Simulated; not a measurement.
# N2H8F2, r2SCAN: a self-consistent calculation at fixed positions

Program: an electronic-structure code (development build), plane waves with its own PAW datasets. The cell is a slab in vacuum. It was generated, and needn't be a real material.

## Input

Lengths are in Å, energies in eV and positions fractional. Keys for the starting density, mixing and convergence are left out.

```yaml
crystal:
  lattice:
    - [7.261696, 0.0, 0.0]
    - [0.079163, 4.650071, 0.0]
    - [0.0, 0.0, 11.989138]
  atoms:
    - { symbol: "N", position: [0.391955, 0.882339, 0.285351] }
    - { symbol: "N", position: [0.882202, 0.376658, 0.178567] }
    - { symbol: H, position: [0.235848, 0.859339, 0.282639] }
    - { symbol: H, position: [0.752125, 0.34685, 0.184653] }
    - { symbol: H, position: [0.426473, 0.103024, 0.240059] }
    - { symbol: H, position: [0.918007, 0.550759, 0.223822] }
    - { symbol: H, position: [0.41549, 0.427736, 0.035324] }
    - { symbol: H, position: [0.932203, 0.150262, 0.215239] }
    - { symbol: H, position: [0.419069, 0.705163, 0.242426] }
    - { symbol: H, position: [0.922416, 0.385634, 0.101535] }
    - { symbol: F, position: [0.999054, 0.869199, 0.300959] }
    - { symbol: F, position: [0.496598, 0.404826, 0.186831] }
kpoints:
  mp_grid: { grid: [3, 4, 1], shift: [0.0, 0.0, 0.0] }
magnetization:
  spin_polarized: false
scf:
  occupations: { method: gaussian, width: 0.1144 }
  lower_state_search: "off"
hamiltonian:
  pseudopotentials: { kind: paw }
  xc: r2scan
basis:
  ecutwfc: 500
```

## Result

- Free energy: -2513.1824 eV per cell, -209.4319 eV per atom (its zero depends on the PAW datasets)
- Energy extrapolated to zero smearing: -2513.1402 eV per cell
- Valence electrons: 32
- k-points at the start of the run: 7
- Spin: not polarised

Electrons near each atom are the smooth valence density's integral over a sphere (radii in Å: N 1.02, H 0.66, F 0.96). The spheres may overlap, only waves up to 11 Å⁻¹ are summed, and the values aren't ionic charges.

| Atom | Electrons |
|---|---|
| N 1 | 5.15 |
| N 2 | 5.69 |
| H 3 | 0.76 |
| H 4 | 1.07 |
| H 5 | 0.69 |
| H 6 | 0.94 |
| H 7 | 0.37 |
| H 8 | 0.66 |
| H 9 | 1.03 |
| H 10 | 1.05 |
| F 11 | 6.65 |
| F 12 | 6.60 |

Long-wave Fourier components of the smooth valence density, as its integral over the cell times exp(-iG·r), in electrons:

| h k l | d, Å | Re | Im |
|---|---|---|---|
| 0 0 1 | 11.989 | 3.53 | -28.6 |
| 1 0 0 | 7.261 | -0.12 | -0.04 |
| 1 0 1 | 6.210 | -2.64 | 2.32 |
| 1 0 -1 | 6.210 | -2.34 | 2.48 |
| 0 0 2 | 5.995 | -20.6 | -4.36 |
| 0 1 0 | 4.650 | -1.62 | 0.27 |
| 1 0 2 | 4.623 | 4.42 | 4.68 |
| 1 0 -2 | 4.623 | -4.48 | -3.18 |
| 0 1 1 | 4.335 | -5.70 | -5.31 |
| 0 1 -1 | 4.335 | -7.62 | -6.37 |
| 0 0 3 | 3.996 | -3.08 | 12.0 |
| 1 1 0 | 3.946 | 9.29 | -1.63 |
| 1 -1 0 | 3.886 | -0.45 | -7.90 |
| 1 1 1 | 3.749 | -0.74 | -9.43 |

This state isn't known to be the ground state.
